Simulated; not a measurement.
# PdCs2I6, HSE06: a self-consistent calculation at fixed positions

Program: an electronic-structure code (development build), plane waves with its own PAW datasets. The cell matches entry 4300059 of the Crystallography Open Database, at 1.012 times its volume per atom.

## Input

Lengths are in Å, energies in eV and positions fractional. Keys for the starting density, mixing and convergence are left out.

```yaml
crystal:
  lattice:
    - [0.0, 5.689406, 5.689406]
    - [5.689406, 0.0, 5.689406]
    - [5.689406, 5.689406, 0.0]
  atoms:
    - { symbol: Pd, position: [0.0, 0.0, 0.0] }
    - { symbol: Cs, position: [0.25, 0.25, 0.25] }
    - { symbol: Cs, position: [0.75, 0.75, 0.75] }
    - { symbol: I, position: [0.76201, 0.23799, 0.23799] }
    - { symbol: I, position: [0.23799, 0.76201, 0.23799] }
    - { symbol: I, position: [0.23799, 0.76201, 0.76201] }
    - { symbol: I, position: [0.76201, 0.23799, 0.76201] }
    - { symbol: I, position: [0.23799, 0.23799, 0.76201] }
    - { symbol: I, position: [0.76201, 0.76201, 0.23799] }
kpoints:
  mp_grid: { grid: [2, 2, 2], shift: [0, 0, 0] }
magnetization:
  spin_polarized: false
scf:
  occupations: { method: fermi_dirac }
hamiltonian:
  pseudopotentials: { kind: paw }
  xc: hse06
basis:
  ecutwfc: 420
```

## Result

The hybrid ran on the mesh above. Its free energy and density were then corrected to a 3×3×3 mesh, by adding the change that a PBE run showed between the two meshes.

- Free energy: -63439.6501 eV per cell, -7048.8500 eV per atom (its zero depends on the PAW datasets)
- Valence electrons: 138
- k-points at the start of the run: 3
- Spin: not polarised

Electrons near each atom are the smooth valence density's integral over a sphere (radii in Å: Pd 1.40, Cs 1.40, I 1.40). The spheres may overlap, only waves up to 11 Å⁻¹ are summed, and the values aren't ionic charges.

| Atom | Electrons |
|---|---|
| Pd 1 | 17.23 |
| Cs 2 | 6.69 |
| Cs 3 | 6.69 |
| I 4 | 15.08 |
| I 5 | 15.08 |
| I 6 | 15.08 |
| I 7 | 15.08 |
| I 8 | 15.08 |
| I 9 | 15.08 |

Long-wave Fourier components of the smooth valence density, as its integral over the cell times exp(-iG·r), in electrons:

| h k l | d, Å | Re | Im |
|---|---|---|---|
| 0 0 1 | 6.570 | 23.0 | 0.00 |
| 0 1 0 | 6.570 | 23.0 | 0.00 |
| 1 0 0 | 6.570 | 23.0 | 0.00 |
| 1 1 1 | 6.570 | 23.0 | 0.00 |
| 0 1 1 | 5.689 | 32.0 | 0.00 |
| 1 0 1 | 5.689 | 32.0 | 0.00 |
| 1 1 0 | 5.689 | 32.0 | 0.00 |
| 1 2 1 | 4.023 | -1.41 | 0.00 |
| 2 1 1 | 4.023 | -1.41 | 0.00 |
| 0 1 -1 | 4.023 | -1.41 | 0.00 |
| 1 0 -1 | 4.023 | -1.41 | 0.00 |
| 1 1 2 | 4.023 | -1.41 | 0.00 |
| 1 -1 0 | 4.023 | -1.41 | 0.00 |
| 0 1 2 | 3.431 | 11.0 | 0.00 |

This state isn't known to be the ground state.
